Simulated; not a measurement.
# Os4S8, r2SCAN +U: a self-consistent calculation at fixed positions

Program: an electronic-structure code (development build), plane waves with its own PAW datasets. The cell is strained, with displaced atoms. It was generated, and needn't be a real material.

## Input

Lengths are in Å, energies in eV and positions fractional. Keys for the starting density, mixing and convergence are left out.

```yaml
crystal:
  lattice:
    - [5.541405, 0.050206, 0.12885]
    - [0.050206, 5.651736, -0.204719]
    - [0.12885, -0.204719, 5.756006]
  atoms:
    - { symbol: Os, position: [0.979926, 0.007258, 0.963019] }
    - { symbol: Os, position: [0.470284, 0.976548, 0.499062] }
    - { symbol: Os, position: [0.534901, 0.471203, 0.983937] }
    - { symbol: Os, position: [0.979917, 0.488475, 0.498755] }
    - { symbol: S, position: [0.379344, 0.344443, 0.345907] }
    - { symbol: S, position: [0.059511, 0.619745, 0.892568] }
    - { symbol: S, position: [0.869518, 0.065788, 0.606406] }
    - { symbol: S, position: [0.600331, 0.916013, 0.092235] }
    - { symbol: S, position: [0.605386, 0.646358, 0.640292] }
    - { symbol: S, position: [0.891763, 0.34971, 0.106729] }
    - { symbol: S, position: [0.097368, 0.904006, 0.346433] }
    - { symbol: S, position: [0.419777, 0.122462, 0.909353] }
kpoints:
  mp_grid: { grid: [3, 3, 3], shift: [0.0, 0.5, 0.0] }
magnetization:
  spin_polarized: false
scf:
  occupations: { method: cold, width: 0.0199 }
  lower_state_search: "off"
hamiltonian:
  pseudopotentials: { kind: paw }
  xc: r2scan
  hubbard:
    projectors: all-electron-ortho-atomic
    sites: [{ species: Os, l: d, u: 3.95, j: 0.97 }]
basis:
  ecutwfc: 500
```

## Result

- Free energy: -52826.0919 eV per cell, -4402.1743 eV per atom (its zero depends on the PAW datasets)
- Energy extrapolated to zero smearing: -52826.0919 eV per cell
- Valence electrons: 112
- k-points at the start of the run: 14
- Spin: not polarised

Electrons near each atom are the smooth valence density's integral over a sphere (radii in Å: Os 1.40, S 1.32). The spheres may overlap, only waves up to 11 Å⁻¹ are summed, and the values aren't ionic charges.

| Atom | Electrons |
|---|---|
| Os 1 | 15.72 |
| Os 2 | 15.32 |
| Os 3 | 15.43 |
| Os 4 | 14.97 |
| S 5 | 5.55 |
| S 6 | 5.68 |
| S 7 | 5.85 |
| S 8 | 5.97 |
| S 9 | 5.76 |
| S 10 | 6.06 |
| S 11 | 5.71 |
| S 12 | 6.18 |

Eigenvalues of the Hubbard occupation matrices (for one spin):

- Os 1 5d: 0.46 0.51 0.84 0.89 0.92
- Os 2 5d: 0.45 0.48 0.83 0.90 0.92
- Os 3 5d: 0.47 0.47 0.85 0.89 0.91
- Os 4 5d: 0.40 0.44 0.87 0.91 0.95

Long-wave Fourier components of the smooth valence density, as the integral over the cell of the density times exp(-iG·r), in electrons:

| h k l | d, Å | Re | Im |
|---|---|---|---|
| 0 0 1 | 5.740 | 2.68 | 3.14 |
| 0 1 0 | 5.640 | 3.80 | -2.96 |
| 1 0 0 | 5.536 | 0.35 | 5.87 |
| 0 1 -1 | 4.177 | 2.32 | -5.16 |
| 1 0 1 | 4.081 | -4.17 | 5.65 |
| 1 1 0 | 3.992 | -1.29 | -3.15 |
| 1 -1 0 | 3.911 | -0.92 | -3.94 |
| 1 0 -1 | 3.895 | 2.69 | 3.89 |
| 0 1 1 | 3.885 | -3.39 | -4.03 |
| 1 -1 1 | 3.365 | 27.2 | 0.74 |
| 1 1 -1 | 3.305 | 29.7 | 3.44 |
| 1 1 1 | 3.251 | 29.5 | 7.91 |
| 1 -1 -1 | 3.114 | 27.6 | -5.10 |
| 0 0 2 | 2.870 | 35.3 | 5.83 |

This state isn't known to be the ground state.
